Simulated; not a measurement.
# Cd5V15, PBE: a self-consistent calculation at fixed positions

Program: an electronic-structure code (development build), plane waves with its own PAW datasets. The cell is a slab in vacuum. It was generated, and needn't be a real material.

## Input

Lengths are in Å, energies in eV and positions fractional. Keys for the starting density, mixing and convergence are left out.

```yaml
crystal:
  lattice:
    - [4.847304, 0.0, 0.0]
    - [0.037738, 6.884062, 0.0]
    - [0.0, 0.0, 29.188411]
  atoms:
    - { symbol: Cd, position: [0.979599, 0.604081, 0.084196] }
    - { symbol: Cd, position: [0.006503, 0.131852, 0.206077] }
    - { symbol: Cd, position: [0.001532, 0.661851, 0.321163] }
    - { symbol: Cd, position: [0.988694, 0.160371, 0.440373] }
    - { symbol: Cd, position: [0.979891, 0.644028, 0.562895] }
    - { symbol: V, position: [0.49939, 0.890929, 0.029498] }
    - { symbol: V, position: [0.524582, 0.379041, 0.148788] }
    - { symbol: V, position: [0.44491, 0.88222, 0.265508] }
    - { symbol: V, position: [0.500508, 0.358782, 0.378216] }
    - { symbol: V, position: [0.506213, 0.898103, 0.501273] }
    - { symbol: V, position: [0.517603, 0.384364, 0.033358] }
    - { symbol: V, position: [0.482484, 0.881662, 0.145294] }
    - { symbol: V, position: [0.505894, 0.372867, 0.267414] }
    - { symbol: V, position: [0.477783, 0.886843, 0.38511] }
    - { symbol: V, position: [0.529323, 0.389957, 0.497907] }
    - { symbol: V, position: [0.02066, 0.123857, 0.091605] }
    - { symbol: V, position: [0.000134, 0.616587, 0.20366] }
    - { symbol: V, position: [0.967811, 0.122377, 0.331139] }
    - { symbol: V, position: [0.995578, 0.64282, 0.445699] }
    - { symbol: V, position: [0.002516, 0.118769, 0.556714] }
kpoints:
  mp_grid: { grid: [4, 3, 1], shift: [0.5, 0.0, 0.0] }
magnetization:
  spin_polarized: false
scf:
  occupations: { method: fermi_dirac }
  lower_state_search: "off"
hamiltonian:
  pseudopotentials: { kind: paw }
  xc: pbe
basis:
  ecutwfc: 420
```

## Result

- Free energy: -84911.8953 eV per cell, -4245.5948 eV per atom (its zero depends on the PAW datasets)
- Energy extrapolated to zero smearing: -84910.7196 eV per cell
- Valence electrons: 295
- k-points at the start of the run: 6
- Spin: not polarised

Electrons near each atom are the smooth valence density's integral over a sphere (radii in Å: Cd 1.40, V 1.40). The spheres may overlap, only waves up to 11 Å⁻¹ are summed, and the values aren't ionic charges.

| Atom | Electrons |
|---|---|
| Cd 1 | 18.57 |
| Cd 2 | 18.56 |
| Cd 3 | 18.57 |
| Cd 4 | 18.58 |
| Cd 5 | 18.54 |
| V 6 | 11.45 |
| V 7 | 11.44 |
| V 8 | 11.44 |
| V 9 | 11.46 |
| V 10 | 11.45 |
| V 11 | 11.46 |
| V 12 | 11.43 |
| V 13 | 11.43 |
| V 14 | 11.45 |
| V 15 | 11.44 |
| V 16 | 11.44 |
| V 17 | 11.43 |
| V 18 | 11.47 |
| V 19 | 11.43 |
| V 20 | 11.46 |

Long-wave Fourier components of the smooth valence density, as its integral over the cell times exp(-iG·r), in electrons:

| h k l | d, Å | Re | Im |
|---|---|---|---|
| 0 0 1 | 29.188 | -45.6 | -146 |
| 0 0 2 | 14.594 | 35.3 | -24.3 |
| 0 0 3 | 9.729 | -27.3 | -23.8 |
| 0 0 4 | 7.297 | 10.0 | -35.9 |
| 0 1 0 | 6.884 | -1.19 | 1.88 |
| 0 1 1 | 6.700 | -10.7 | -3.26 |
| 0 1 -1 | 6.700 | -0.32 | 2.43 |
| 0 1 2 | 6.226 | 1.86 | 10.6 |
| 0 1 -2 | 6.226 | -9.43 | -6.25 |
| 0 0 5 | 5.838 | -6.86 | -0.68 |
| 0 1 3 | 5.620 | -13.6 | 11.4 |
| 0 1 -3 | 5.620 | 4.64 | 10.0 |
| 0 1 4 | 5.007 | 29.6 | 14.0 |
| 0 1 -4 | 5.007 | -23.5 | -19.3 |

This state isn't known to be the ground state.
